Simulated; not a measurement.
# H2Ru3La, a composed functional: a self-consistent calculation at fixed positions

Program: an electronic-structure code (development build), plane waves with its own PAW datasets. The cell is a known structure type with other elements put in, at an estimated volume. It was generated, and needn't be a real material.

## Input

Lengths are in Å, energies in eV and positions fractional. Keys for the starting density, mixing and convergence are left out.

```yaml
crystal:
  lattice:
    - [2.766303, 4.791375, 0.0]
    - [-2.766303, 4.791375, 0.0]
    - [0.0, 0.0, 2.967174]
  atoms:
    - { symbol: H, position: [0.3333, 0.3334, 0.0] }
    - { symbol: H, position: [0.6666, 0.6667, 0.0] }
    - { symbol: Ru, position: [0.5, 0.5, 0.5] }
    - { symbol: Ru, position: [0.5, 0.0, 0.5] }
    - { symbol: Ru, position: [0.0, 0.5, 0.5] }
    - { symbol: La, position: [0.0, 0.0, 0.0] }
kpoints:
  mp_grid: { grid: [2, 2, 4], shift: [0, 0, 0] }
magnetization:
  spin_polarized: false
scf:
  occupations: { method: gaussian, width: 0.0148 }
hamiltonian:
  pseudopotentials: { kind: paw }
  xc:
    exchange: pbe
    correlation: pbe
    exx: { coeff: 0.228, omega: 0.235 }
basis:
  ecutwfc: 420
```

## Result

The hybrid ran on the mesh above. Its free energy and density were then corrected to a 4×4×6 mesh, by adding the change that a PBE run showed between the two meshes.

- Free energy: -23924.3426 eV per cell, -3987.3904 eV per atom (its zero depends on the PAW datasets)
- Valence electrons: 61
- k-points at the start of the run: 9
- Spin: not polarised

Electrons near each atom are the smooth valence density's integral over a sphere (radii in Å: H 0.66, Ru 1.40, La 1.40). The spheres may overlap, only waves up to 11 Å⁻¹ are summed, and the values aren't ionic charges.

| Atom | Electrons |
|---|---|
| H 1 | 0.57 |
| H 2 | 0.57 |
| Ru 3 | 15.12 |
| Ru 4 | 15.12 |
| Ru 5 | 15.12 |
| La 6 | 8.41 |

Long-wave Fourier components of the smooth valence density, as its integral over the cell times exp(-iG·r), in electrons:

| h k l | d, Å | Re | Im |
|---|---|---|---|
| 0 1 0 | 4.791 | -6.67 | 0.00 |
| 1 0 0 | 4.791 | -6.67 | 0.00 |
| 1 1 0 | 4.791 | -6.67 | 0.00 |
| 0 0 1 | 2.967 | -23.7 | 0.00 |
| 1 -1 0 | 2.766 | -4.54 | 0.00 |
| 1 2 0 | 2.766 | -4.54 | 0.00 |
| 2 1 0 | 2.766 | -4.54 | 0.00 |
| 0 1 1 | 2.523 | 10.3 | 0.00 |
| 0 1 -1 | 2.523 | 10.3 | 0.00 |
| 1 0 1 | 2.523 | 10.3 | 0.00 |
| 1 0 -1 | 2.523 | 10.3 | 0.00 |
| 1 1 1 | 2.523 | 10.3 | 0.00 |
| 1 1 -1 | 2.523 | 10.3 | 0.00 |
| 0 2 0 | 2.396 | 24.4 | 0.00 |

This state isn't known to be the ground state.
